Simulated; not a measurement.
# CONSH3, r2SCAN: a self-consistent calculation at fixed positions

Program: an electronic-structure code (development build), plane waves with its own PAW datasets. The system is an isolated atom, molecule or cluster in a periodic box.

## Input

Lengths are in Å, energies in eV and positions fractional. Keys for the starting density, mixing and convergence are left out.

```yaml
crystal:
  lattice:
    - [10.476815, 0.0, 0.0]
    - [0.0, 11.378319, 0.0]
    - [0.0, 0.0, 11.305776]
  atoms:
    - { symbol: C, position: [0.449716499, 0.46388318, 0.538345636], spin: 1.0 }
    - { symbol: O, position: [0.404534289, 0.570530878, 0.482336863] }
    - { symbol: "N", position: [0.460402197, 0.572785632, 0.383386792], spin: 1.0 }
    - { symbol: S, position: [0.595465711, 0.497676767, 0.614892925] }
    - { symbol: H, position: [0.467247192, 0.393854398, 0.474024235] }
    - { symbol: H, position: [0.552644425, 0.586931433, 0.385364121] }
    - { symbol: H, position: [0.58750603, 0.606145602, 0.616613208] }
kpoints:
  mp_grid: { grid: [1, 1, 1], shift: [0.0, 0.0, 0.0] }
magnetization:
  spin_polarized: true
scf:
  occupations: { method: cold, width: 0.0587 }
hamiltonian:
  pseudopotentials: { kind: paw }
  xc: r2scan
basis:
  ecutwfc: 500
```

## Result

- Free energy: -2152.2072 eV per cell, -307.4582 eV per atom (its zero depends on the PAW datasets)
- Energy extrapolated to zero smearing: -2152.2072 eV per cell
- Valence electrons: 24
- k-points at the start of the run: 1
- Spin: collinear
- Total spin moment of the cell: about 0.0 μB

Electrons near each atom are the smooth valence density's integral over a sphere (radii in Å: C 1.06, O 0.95, N 1.02, S 1.32, H 0.66). The spheres may overlap, only waves up to 11 Å⁻¹ are summed, and the values aren't ionic charges. The spin moments are the program's own, from other spheres that don't overlap.

| Atom | Electrons | Spin moment, μB |
|---|---|---|
| C 1 | 4.22 | -0.13 |
| O 2 | 6.13 | 0.04 |
| N 3 | 5.56 | 0.17 |
| S 4 | 5.76 | -0.02 |
| H 5 | 0.87 | -0.01 |
| H 6 | 1.05 | 0.00 |
| H 7 | 0.88 | 0.00 |

Long-wave Fourier components of the smooth valence density, as its integral over the cell times exp(-iG·r), in electrons:

| h k l | d, Å | Re | Im |
|---|---|---|---|
| 0 1 0 | 11.378 | -21.4 | 4.22 |
| 0 0 1 | 11.306 | -19.7 | 0.54 |
| 1 0 0 | 10.477 | -20.3 | -2.08 |
| 0 1 1 | 8.020 | 19.4 | -4.14 |
| 0 1 -1 | 8.020 | 15.7 | -2.58 |
| 1 1 0 | 7.707 | 19.4 | -1.88 |
| 1 -1 0 | 7.707 | 16.8 | 5.27 |
| 1 0 1 | 7.685 | 13.6 | 2.72 |
| 1 0 -1 | 7.685 | 19.7 | 2.51 |
| 1 1 1 | 6.368 | -14.9 | 0.12 |
| 1 1 -1 | 6.368 | -17.1 | 1.01 |
| 1 -1 1 | 6.368 | -9.24 | -4.24 |
| 1 -1 -1 | 6.368 | -18.1 | -5.78 |
| 0 2 0 | 5.689 | 14.9 | -6.88 |

This state isn't known to be the ground state.
